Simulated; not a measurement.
# Cu, r2SCAN: a self-consistent calculation at fixed positions

Program: an electronic-structure code (development build), plane waves with its own PAW datasets. The system is an isolated atom, molecule or cluster in a periodic box.

## Input

Lengths are in Å, energies in eV and positions fractional. Keys for the starting density, mixing and convergence are left out.

```yaml
crystal:
  lattice:
    - [9.484517, 0.0, 0.0]
    - [0.0, 9.039392, 0.0]
    - [0.0, 0.0, 9.918152]
  atoms:
    - { symbol: Cu, position: [0.15916, 0.394503, 0.78688] }
kpoints:
  mp_grid: { grid: [1, 1, 1], shift: [0.0, 0.0, 0.0] }
magnetization:
  spin_polarized: false
scf:
  occupations: { method: gaussian, width: 0.0482 }
  lower_state_search: "off"
hamiltonian:
  pseudopotentials: { kind: paw }
  xc: r2scan
basis:
  ecutwfc: 500
```

## Result

- Free energy: -6626.9298 eV per cell, -6626.9298 eV per atom (its zero depends on the PAW datasets)
- Energy extrapolated to zero smearing: -6626.9162 eV per cell
- Valence electrons: 19
- k-points at the start of the run: 1
- Spin: not polarised

Electrons near each atom are the smooth valence density's integral over a sphere (radii in Å: Cu 1.40). The spheres may overlap, only waves up to 11 Å⁻¹ are summed, and the values aren't ionic charges.

| Atom | Electrons |
|---|---|
| Cu 1 | 17.92 |

Long-wave Fourier components of the smooth valence density, as its integral over the cell times exp(-iG·r), in electrons:

| h k l | d, Å | Re | Im |
|---|---|---|---|
| 0 0 1 | 9.918 | 4.24 | 18.0 |
| 1 0 0 | 9.485 | 9.93 | -15.5 |
| 0 1 0 | 9.039 | -14.4 | -11.3 |
| 1 0 1 | 6.855 | 16.9 | 5.95 |
| 1 0 -1 | 6.855 | -12.4 | -12.9 |
| 0 1 1 | 6.681 | 7.45 | -16.2 |
| 0 1 -1 | 6.681 | -13.9 | 11.2 |
| 1 1 0 | 6.543 | -16.8 | 5.88 |
| 1 -1 0 | 6.543 | 1.64 | 17.7 |
| 1 1 1 | 5.462 | -9.33 | -14.6 |
| 1 1 -1 | 5.462 | 1.82 | 17.2 |
| 1 -1 1 | 5.462 | -16.4 | 5.51 |
| 1 -1 -1 | 5.462 | 17.2 | 2.41 |
| 0 0 2 | 4.959 | -15.2 | 7.61 |

This state isn't known to be the ground state.
